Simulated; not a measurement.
# IrCs2F6Rh, PBE: a self-consistent calculation at fixed positions

Program: an electronic-structure code (development build), plane waves with its own PAW datasets. The cell is a crystal's, with a point defect. It was generated, and needn't be a real material.

## Input

Lengths are in Å, energies in eV and positions fractional. Keys for the starting density, mixing and convergence are left out.

```yaml
crystal:
  lattice:
    - [3.199957, 5.538649, -0.007349]
    - [-3.181758, 5.528142, 0.008732]
    - [-0.012909, 0.000641, 5.152693]
  atoms:
    - { symbol: Ir, position: [0.00484, 0.974735, 0.530406] }
    - { symbol: Cs, position: [0.674724, 0.665518, 0.25849] }
    - { symbol: Cs, position: [0.335682, 0.322066, 0.816504] }
    - { symbol: F, position: [0.152596, 0.139632, 0.257083] }
    - { symbol: F, position: [0.678254, 0.163489, 0.343077] }
    - { symbol: F, position: [0.163743, 0.688204, 0.320343] }
    - { symbol: F, position: [0.312707, 0.833411, 0.71246] }
    - { symbol: F, position: [0.860613, 0.757584, 0.682731] }
    - { symbol: F, position: [0.808544, 0.336091, 0.676276] }
    - { symbol: Rh, position: [0.043786, 0.968226, 0.994156] }
kpoints:
  mp_grid: { grid: [3, 3, 4], shift: [0.5, 0.5, 0.5] }
magnetization:
  spin_polarized: false
scf:
  occupations: { method: fermi_dirac }
  lower_state_search: "off"
hamiltonian:
  pseudopotentials: { kind: paw }
  xc: pbe
total_charge: -2
basis:
  ecutwfc: 420
```

## Result

- Free energy: -34509.8177 eV per cell, -3450.9818 eV per atom (its zero depends on the PAW datasets)
- Energy extrapolated to zero smearing: -34509.7145 eV per cell
- Valence electrons: 96
- k-points at the start of the run: 18
- Spin: not polarised

Electrons near each atom are the smooth valence density's integral over a sphere (radii in Å: Ir 1.40, Cs 1.40, F 0.96, Rh 1.40). The spheres may overlap, only waves up to 11 Å⁻¹ are summed, and the values aren't ionic charges.

| Atom | Electrons |
|---|---|
| Ir 1 | 16.52 |
| Cs 2 | 6.78 |
| Cs 3 | 6.76 |
| F 4 | 6.74 |
| F 5 | 6.72 |
| F 6 | 6.79 |
| F 7 | 6.80 |
| F 8 | 6.73 |
| F 9 | 6.71 |
| Rh 10 | 16.56 |

Long-wave Fourier components of the smooth valence density, as its integral over the cell times exp(-iG·r), in electrons:

| h k l | d, Å | Re | Im |
|---|---|---|---|
| 1 0 0 | 5.536 | 30.9 | -3.99 |
| 1 1 0 | 5.533 | 31.1 | -0.84 |
| 0 1 0 | 5.521 | 28.0 | 6.95 |
| 0 0 1 | 5.153 | -10.8 | 3.08 |
| 1 0 -1 | 3.780 | -0.63 | -10.5 |
| 0 1 1 | 3.775 | -3.05 | -2.63 |
| 1 1 1 | 3.771 | -2.94 | -2.46 |
| 1 1 -1 | 3.770 | -4.38 | -5.04 |
| 1 0 1 | 3.764 | -3.87 | -6.54 |
| 0 1 -1 | 3.758 | 3.04 | -0.94 |
| 2 1 0 | 3.198 | 16.8 | -5.33 |
| 1 -1 0 | 3.191 | 14.9 | -13.5 |
| 1 2 0 | 3.189 | 18.9 | -0.40 |
| 2 0 0 | 2.768 | -0.93 | -6.87 |

This state isn't known to be the ground state.
